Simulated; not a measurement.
# O4H2Fe2, PBE: a self-consistent calculation at fixed positions

Program: an electronic-structure code (development build), plane waves with its own PAW datasets. The cell is a crystal's, with a point defect. It was generated, and needn't be a real material.

## Input

Lengths are in Å, energies in eV and positions fractional. Keys for the starting density, mixing and convergence are left out.

```yaml
crystal:
  lattice:
    - [3.174338, 0.013352, -0.015079]
    - [1.560074, -6.416819, -0.064336]
    - [0.018946, -0.035168, -4.001517]
  atoms:
    - { symbol: O, position: [0.05811, 0.845931, 0.776165] }
    - { symbol: O, position: [0.003179, 0.152014, 0.255687] }
    - { symbol: O, position: [0.363182, 0.412289, 0.716901] }
    - { symbol: O, position: [0.768954, 0.578931, 0.22927] }
    - { symbol: H, position: [0.739973, 0.642942, 0.718697] }
    - { symbol: Fe, position: [0.314411, 0.364701, 0.261748] }
    - { symbol: Fe, position: [0.495419, 0.966644, 0.563367] }
    - { symbol: H, position: [0.531878, 0.048993, 0.062217] }
kpoints:
  mp_grid: { grid: [6, 3, 5], shift: [0.5, 0.0, 0.0] }
magnetization:
  spin_polarized: false
scf:
  occupations: { method: fermi_dirac }
  lower_state_search: "off"
hamiltonian:
  pseudopotentials: { kind: paw }
  xc: pbe
basis:
  ecutwfc: 420
```

## Result

- Free energy: -11251.0880 eV per cell, -1406.3860 eV per atom (its zero depends on the PAW datasets)
- Energy extrapolated to zero smearing: -11250.8971 eV per cell
- Valence electrons: 58
- k-points at the start of the run: 45
- Spin: not polarised

Electrons near each atom are the smooth valence density's integral over a sphere (radii in Å: O 0.95, H 0.66, Fe 1.40). The spheres may overlap, only waves up to 11 Å⁻¹ are summed, and the values aren't ionic charges.

| Atom | Electrons |
|---|---|
| O 1 | 5.44 |
| O 2 | 5.51 |
| O 3 | 5.42 |
| O 4 | 5.39 |
| H 5 | 0.35 |
| Fe 6 | 15.98 |
| Fe 7 | 15.54 |
| H 8 | 0.48 |

Long-wave Fourier components of the smooth valence density, as its integral over the cell times exp(-iG·r), in electrons:

| h k l | d, Å | Re | Im |
|---|---|---|---|
| 0 1 0 | 6.423 | 1.59 | -7.71 |
| 0 0 1 | 4.001 | -12.0 | -7.53 |
| 0 1 1 | 3.423 | -22.4 | 11.7 |
| 0 1 -1 | 3.369 | 4.47 | -12.2 |
| 0 2 0 | 3.211 | 10.9 | 15.6 |
| 1 0 0 | 3.088 | -10.3 | -10.9 |
| 1 1 0 | 3.075 | -12.6 | 7.06 |
| 1 -1 0 | 2.560 | 7.73 | 1.67 |
| 1 2 0 | 2.539 | 4.11 | -8.50 |
| 0 2 1 | 2.526 | -13.3 | -0.94 |
| 0 2 -1 | 2.483 | -3.32 | -9.33 |
| 1 1 1 | 2.454 | 7.38 | 5.10 |
| 1 0 1 | 2.450 | 8.38 | -1.17 |
| 1 0 -1 | 2.438 | 11.7 | 4.80 |

This state isn't known to be the ground state.
